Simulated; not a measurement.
# P2Ag2O8, r2SCAN: a self-consistent calculation at fixed positions

Program: an electronic-structure code (development build), plane waves with its own PAW datasets. The cell is a known structure type with other elements put in, at an estimated volume. It was generated, and needn't be a real material.

## Input

Lengths are in Å, energies in eV and positions fractional. Keys for the starting density, mixing and convergence are left out.

```yaml
crystal:
  lattice:
    - [2.566536, 3.810557, 0.0]
    - [2.566536, -3.810557, 0.0]
    - [0.0, 0.0, -6.727703]
  atoms:
    - { symbol: P, position: [0.358, 0.642, 0.75] }
    - { symbol: P, position: [0.642, 0.358, 0.25] }
    - { symbol: Ag, position: [0.0, 0.0, 0.0] }
    - { symbol: Ag, position: [0.0, 0.0, 0.5] }
    - { symbol: O, position: [0.706, 0.766, 0.75] }
    - { symbol: O, position: [0.294, 0.234, 0.25] }
    - { symbol: O, position: [0.766, 0.706, 0.25] }
    - { symbol: O, position: [0.234, 0.294, 0.75] }
    - { symbol: O, position: [0.246, 0.754, 0.93] }
    - { symbol: O, position: [0.754, 0.246, 0.43] }
    - { symbol: O, position: [0.754, 0.246, 0.07] }
    - { symbol: O, position: [0.246, 0.754, 0.57] }
kpoints:
  mp_grid: { grid: [4, 4, 3], shift: [0.5, 0.5, 0.5] }
magnetization:
  spin_polarized: false
scf:
  occupations: { method: cold, width: 0.0698 }
  lower_state_search: "off"
hamiltonian:
  pseudopotentials: { kind: paw }
  xc: r2scan
basis:
  ecutwfc: 500
```

## Result

- Free energy: -21268.2822 eV per cell, -1772.3568 eV per atom (its zero depends on the PAW datasets)
- Energy extrapolated to zero smearing: -21268.2820 eV per cell
- Valence electrons: 96
- k-points at the start of the run: 12
- Spin: not polarised

Electrons near each atom are the smooth valence density's integral over a sphere (radii in Å: P 1.39, Ag 1.40, O 0.95). The spheres may overlap, only waves up to 11 Å⁻¹ are summed, and the values aren't ionic charges.

| Atom | Electrons |
|---|---|
| P 1 | 11.01 |
| P 2 | 11.01 |
| Ag 3 | 18.42 |
| Ag 4 | 18.42 |
| O 5 | 5.97 |
| O 6 | 5.97 |
| O 7 | 5.97 |
| O 8 | 5.97 |
| O 9 | 6.00 |
| O 10 | 6.00 |
| O 11 | 6.00 |
| O 12 | 6.00 |

Long-wave Fourier components of the smooth valence density, as its integral over the cell times exp(-iG·r), in electrons:

| h k l | d, Å | Re | Im |
|---|---|---|---|
| 0 1 0 | 4.257 | 25.4 | 0.00 |
| 1 0 0 | 4.257 | 25.4 | 0.00 |
| 1 -1 0 | 3.811 | 26.0 | 0.00 |
| 0 1 1 | 3.598 | -12.0 | 0.00 |
| 0 1 -1 | 3.598 | 12.0 | 0.00 |
| 1 0 1 | 3.598 | 12.0 | 0.00 |
| 1 0 -1 | 3.598 | -12.0 | 0.00 |
| 0 0 2 | 3.364 | 16.0 | 0.00 |
| 1 -1 1 | 3.316 | -10.2 | 0.00 |
| 1 -1 -1 | 3.316 | 10.2 | 0.00 |
| 0 1 2 | 2.639 | 25.7 | 0.00 |
| 0 1 -2 | 2.639 | 25.7 | 0.00 |
| 1 0 2 | 2.639 | 25.7 | 0.00 |
| 1 0 -2 | 2.639 | 25.7 | 0.00 |

This state isn't known to be the ground state.
